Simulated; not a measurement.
# Zr2I6, Hartree-Fock: a self-consistent calculation at fixed positions

Program: an electronic-structure code (development build), plane waves with its own PAW datasets. The cell matches entry 5910008 of the Crystallography Open Database, at 1.040 times its volume per atom.

## Input

Lengths are in Å, energies in eV and positions fractional. Keys for the starting density, mixing and convergence are left out.

```yaml
crystal:
  lattice:
    - [3.672298, 6.360602, 0.0]
    - [-3.672298, 6.360602, 0.0]
    - [0.0, 0.0, 6.726636]
  atoms:
    - { symbol: Zr, position: [0.0, 0.0, 0.0] }
    - { symbol: Zr, position: [0.0, 0.0, 0.5] }
    - { symbol: I, position: [0.325, 0.675, 0.25] }
    - { symbol: I, position: [0.325, 0.0, 0.75] }
    - { symbol: I, position: [0.0, 0.325, 0.25] }
    - { symbol: I, position: [0.675, 0.325, 0.75] }
    - { symbol: I, position: [0.675, 0.0, 0.25] }
    - { symbol: I, position: [0.0, 0.675, 0.75] }
kpoints:
  mp_grid: { grid: [2, 2, 2], shift: [0, 0, 0] }
magnetization:
  spin_polarized: false
scf:
  occupations: { method: fermi_dirac }
hamiltonian:
  pseudopotentials: { kind: paw }
  xc: hf
basis:
  ecutwfc: 420
```

## Result

The hybrid ran on the mesh above. Its free energy and density were then corrected to a 3×3×3 mesh, by adding the change that a PBE run showed between the two meshes.

- Free energy: -52985.1653 eV per cell, -6623.1457 eV per atom (its zero depends on the PAW datasets)
- Valence electrons: 126
- k-points at the start of the run: 4
- Spin: not polarised

Electrons near each atom are the smooth valence density's integral over a sphere (radii in Å: Zr 1.40, I 1.40). The spheres may overlap, only waves up to 11 Å⁻¹ are summed, and the values aren't ionic charges.

| Atom | Electrons |
|---|---|
| Zr 1 | 9.66 |
| Zr 2 | 9.66 |
| I 3 | 15.17 |
| I 4 | 15.17 |
| I 5 | 15.17 |
| I 6 | 15.17 |
| I 7 | 15.17 |
| I 8 | 15.17 |

Long-wave Fourier components of the smooth valence density, as its integral over the cell times exp(-iG·r), in electrons:

| h k l | d, Å | Re | Im |
|---|---|---|---|
| 0 1 0 | 6.361 | 22.2 | 0.00 |
| 1 1 0 | 6.361 | 22.2 | 0.00 |
| 1 0 0 | 6.361 | 22.2 | 0.00 |
| 1 2 0 | 3.672 | -21.0 | 0.00 |
| 1 -1 0 | 3.672 | -21.0 | 0.00 |
| 2 1 0 | 3.672 | -21.0 | 0.00 |
| 0 0 2 | 3.363 | -54.1 | 0.00 |
| 1 2 1 | 3.223 | 55.6 | 0.00 |
| 1 2 -1 | 3.223 | -55.6 | 0.00 |
| 1 -1 1 | 3.223 | 55.6 | 0.00 |
| 1 -1 -1 | 3.223 | -55.6 | 0.00 |
| 2 1 1 | 3.223 | -55.6 | 0.00 |
| 2 1 -1 | 3.223 | 55.6 | 0.00 |
| 0 2 0 | 3.180 | 8.35 | 0.00 |

This state isn't known to be the ground state.
